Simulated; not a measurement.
# BrSmBi2O4, r2SCAN: a self-consistent calculation at fixed positions

Program: an electronic-structure code (development build), plane waves with its own PAW datasets. The cell is strained, with displaced atoms. It was generated, and needn't be a real material.

## Input

Lengths are in Å, energies in eV and positions fractional. Keys for the starting density, mixing and convergence are left out.

```yaml
crystal:
  lattice:
    - [3.802085, -0.038157, 0.022608]
    - [-0.038157, 4.084844, 0.029939]
    - [0.053183, 0.070429, 9.163818]
  atoms:
    - { symbol: Br, position: [0.991149, 0.005977, 0.5041] }
    - { symbol: Sm, position: [0.993181, 0.991853, 0.000602] }
    - { symbol: Bi, position: [0.503568, 0.501133, 0.72412] }
    - { symbol: Bi, position: [0.502518, 0.500127, 0.270848] }
    - { symbol: O, position: [0.501812, 0.998355, 0.84451] }
    - { symbol: O, position: [0.011073, 0.500937, 0.842631] }
    - { symbol: O, position: [0.504542, 0.993546, 0.162004] }
    - { symbol: O, position: [0.004241, 0.5051, 0.158131] }
kpoints:
  mp_grid: { grid: [5, 5, 2], shift: [0.0, 0.5, 0.5] }
magnetization:
  spin_polarized: false
scf:
  occupations: { method: fermi_dirac }
  lower_state_search: standard
hamiltonian:
  pseudopotentials: { kind: paw }
  xc: r2scan
basis:
  ecutwfc: 500
```

## Result

- Free energy: -38148.3604 eV per cell, -4768.5451 eV per atom (its zero depends on the PAW datasets)
- Energy extrapolated to zero smearing: -38148.2278 eV per cell
- Valence electrons: 77
- k-points at the start of the run: 25
- Spin: not polarised

Electrons near each atom are the smooth valence density's integral over a sphere (radii in Å: Br 1.40, Sm 1.40, Bi 1.40, O 0.95). The spheres may overlap, only waves up to 11 Å⁻¹ are summed, and the values aren't ionic charges.

| Atom | Electrons |
|---|---|
| Br 1 | 6.10 |
| Sm 2 | 13.64 |
| Bi 3 | 12.68 |
| Bi 4 | 12.74 |
| O 5 | 5.70 |
| O 6 | 5.73 |
| O 7 | 5.71 |
| O 8 | 5.75 |

Long-wave Fourier components of the smooth valence density, as its integral over the cell times exp(-iG·r), in electrons:

| h k l | d, Å | Re | Im |
|---|---|---|---|
| 0 0 1 | 9.163 | 17.0 | -0.09 |
| 0 0 2 | 4.581 | -12.9 | -0.77 |
| 0 1 0 | 4.084 | -4.66 | 0.94 |
| 1 0 0 | 3.801 | -4.58 | 0.76 |
| 0 1 1 | 3.751 | 9.41 | 0.93 |
| 0 1 -1 | 3.709 | 8.99 | 0.91 |
| 1 0 1 | 3.526 | 9.23 | 0.19 |
| 1 0 -1 | 3.496 | 8.84 | -0.20 |
| 0 1 2 | 3.072 | 27.3 | 0.50 |
| 0 0 3 | 3.054 | -5.45 | 1.09 |
| 0 1 -2 | 3.026 | 26.4 | -0.28 |
| 1 0 2 | 2.943 | 26.3 | 0.42 |
| 1 0 -2 | 2.908 | 25.4 | 0.22 |
| 1 -1 0 | 2.810 | 7.75 | 0.59 |

This state isn't known to be the ground state.
